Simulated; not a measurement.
# Pr2O6Al2, RPBE +U: a self-consistent calculation at fixed positions

Program: an electronic-structure code (development build), plane waves with its own PAW datasets. The cell is a slab in vacuum. It was generated, and needn't be a real material.

## Input

Lengths are in Å, energies in eV and positions fractional. Keys for the starting density, mixing and convergence are left out.

```yaml
crystal:
  lattice:
    - [5.32292, 0.0, 0.0]
    - [2.415227, 4.471705, 0.0]
    - [0.0, 0.0, 21.19205804]
  atoms:
    - { symbol: Pr, position: [0.434145, 0.387853, 0.50624092], spin: 2.0 }
    - { symbol: Pr, position: [0.728111, 0.766903, 0.40109365], spin: 2.0 }
    - { symbol: O, position: [0.724603, 0.273349, 0.414884] }
    - { symbol: O, position: [0.973689, 0.851893, 0.5014192] }
    - { symbol: O, position: [0.598328, 0.100988, 0.59890635] }
    - { symbol: O, position: [0.444288, 0.885109, 0.49797523] }
    - { symbol: O, position: [0.242571, 0.289492, 0.40799149] }
    - { symbol: O, position: [0.930833, 0.377694, 0.51160049] }
    - { symbol: Al, position: [0.067495, 0.095638, 0.45652813] }
    - { symbol: Al, position: [0.767756, 0.727053, 0.55291445] }
kpoints:
  mp_grid: { grid: [4, 4, 1], shift: [0.5, 0.5, 0.0] }
magnetization:
  spin_polarized: true
scf:
  occupations: { method: fermi_dirac, width: 0.0375 }
hamiltonian:
  pseudopotentials: { kind: paw }
  xc: rpbe
  hubbard:
    projectors: all-electron-ortho-atomic
    sites: [{ species: Pr, l: f, u_eff: 5.07 }]
efield:
  axis: 3
  dipole_correction: true
  amplitude: -0.118
basis:
  ecutwfc: 420
```

## Result

- Free energy: -18393.7348 eV per cell, -1839.3735 eV per atom (its zero depends on the PAW datasets)
- Energy extrapolated to zero smearing: -18393.7348 eV per cell
- Valence electrons: 68
- k-points at the start of the run: 8
- Spin: collinear
- Total spin moment of the cell: about 4.0 μB

Electrons near each atom are the smooth valence density's integral over a sphere (radii in Å: Pr 1.40, O 0.95, Al 1.40). The spheres may overlap, only waves up to 11 Å⁻¹ are summed, and the values aren't ionic charges. The spin moments are the program's own, from other spheres that don't overlap.

| Atom | Electrons | Spin moment, μB |
|---|---|---|
| Pr 1 | 10.46 | 1.90 |
| Pr 2 | 10.28 | 1.93 |
| O 3 | 5.73 | -0.02 |
| O 4 | 5.81 | -0.01 |
| O 5 | 5.56 | -0.02 |
| O 6 | 5.77 | -0.01 |
| O 7 | 5.64 | -0.02 |
| O 8 | 5.86 | -0.01 |
| Al 9 | 4.22 | 0.00 |
| Al 10 | 3.31 | 0.00 |

Long-wave Fourier components of the smooth valence density, as the integral over the cell of the density times exp(-iG·r), in electrons:

| h k l | d, Å | Re | Im |
|---|---|---|---|
| 0 0 1 | 21.192 | -61.5 | -9.01 |
| 0 0 2 | 10.596 | 44.8 | 14.3 |
| 0 0 3 | 7.064 | -24.6 | -13.8 |
| 0 0 4 | 5.298 | 8.30 | 8.40 |
| 1 0 0 | 4.683 | -7.71 | 10.3 |
| 1 0 1 | 4.573 | 8.66 | -9.88 |
| 1 0 -1 | 4.573 | 4.35 | -6.32 |
| 0 1 0 | 4.472 | 1.18 | -6.95 |
| 1 1 0 | 4.463 | -8.92 | 7.65 |
| 0 1 1 | 4.375 | 0.34 | 8.64 |
| 0 1 -1 | 4.375 | -1.32 | 3.60 |
| 1 1 1 | 4.367 | 3.99 | -3.00 |
| 1 1 -1 | 4.367 | 9.65 | -9.94 |
| 1 0 2 | 4.284 | -6.75 | 5.36 |

This state isn't known to be the ground state. An open f shell has many self-consistent states, and a run often ends in a higher one.
